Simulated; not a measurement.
# Sr2MoFeO6, r2SCAN0: a self-consistent calculation at fixed positions

Program: an electronic-structure code (development build), plane waves with its own PAW datasets. The cell matches entry 1526639 of the Crystallography Open Database, at 0.974 times its volume per atom.

## Input

Lengths are in Å, energies in eV and positions fractional. Keys for the starting density, mixing and convergence are left out.

```yaml
crystal:
  lattice:
    - [0.0, 5.52408, 0.0]
    - [5.52408, 0.0, 0.0]
    - [2.76204, 2.76204, -3.919214]
  atoms:
    - { symbol: Sr, position: [0.75, 0.25, 0.5] }
    - { symbol: Sr, position: [0.25, 0.75, 0.5] }
    - { symbol: Mo, position: [0.5, 0.5, 0.0] }
    - { symbol: Fe, position: [0.0, 0.0, 0.0] }
    - { symbol: O, position: [0.235, 0.235, 0.53] }
    - { symbol: O, position: [0.765, 0.765, 0.47] }
    - { symbol: O, position: [0.248, 0.248, 0.0] }
    - { symbol: O, position: [0.248, 0.752, 0.0] }
    - { symbol: O, position: [0.752, 0.752, 0.0] }
    - { symbol: O, position: [0.752, 0.248, 0.0] }
kpoints:
  mp_grid: { grid: [2, 2, 3], shift: [0, 0, 0] }
magnetization:
  spin_polarized: false
scf:
  occupations: { method: fermi_dirac }
hamiltonian:
  pseudopotentials: { kind: paw }
  xc: r2scan0
basis:
  ecutwfc: 500
```

## Result

The hybrid ran on the mesh above. Its free energy and density were then corrected to a 4×4×5 mesh, by adding the change that an r2SCAN run showed between the two meshes.

- Free energy: -19976.6414 eV per cell, -1997.6641 eV per atom (its zero depends on the PAW datasets)
- Valence electrons: 86
- k-points at the start of the run: 6
- Spin: not polarised

Electrons near each atom are the smooth valence density's integral over a sphere (radii in Å: Sr 1.40, Mo 1.40, Fe 1.40, O 0.95). The spheres may overlap, only waves up to 11 Å⁻¹ are summed, and the values aren't ionic charges.

| Atom | Electrons |
|---|---|
| Sr 1 | 8.01 |
| Sr 2 | 8.01 |
| Mo 3 | 13.03 |
| Fe 4 | 17.08 |
| O 5 | 5.77 |
| O 6 | 5.77 |
| O 7 | 5.77 |
| O 8 | 5.77 |
| O 9 | 5.77 |
| O 10 | 5.77 |

Long-wave Fourier components of the smooth valence density, as its integral over the cell times exp(-iG·r), in electrons:

| h k l | d, Å | Re | Im |
|---|---|---|---|
| 0 1 0 | 4.515 | 4.61 | 0.00 |
| 0 1 1 | 4.515 | 4.61 | 0.00 |
| 1 0 0 | 4.515 | 4.61 | 0.00 |
| 1 0 1 | 4.515 | 4.61 | 0.00 |
| 0 0 1 | 3.919 | 20.4 | 0.00 |
| 1 1 1 | 3.906 | 20.3 | 0.00 |
| 1 -1 0 | 3.906 | 20.3 | 0.00 |
| 1 1 0 | 2.767 | 17.5 | 0.00 |
| 1 1 2 | 2.767 | 17.5 | 0.00 |
| 1 -1 1 | 2.767 | 17.5 | 0.00 |
| 1 -1 -1 | 2.767 | 17.5 | 0.00 |
| 0 2 1 | 2.762 | 17.4 | 0.00 |
| 2 0 1 | 2.762 | 17.4 | 0.00 |
| 0 1 2 | 2.362 | 2.27 | 0.00 |

This state isn't known to be the ground state.
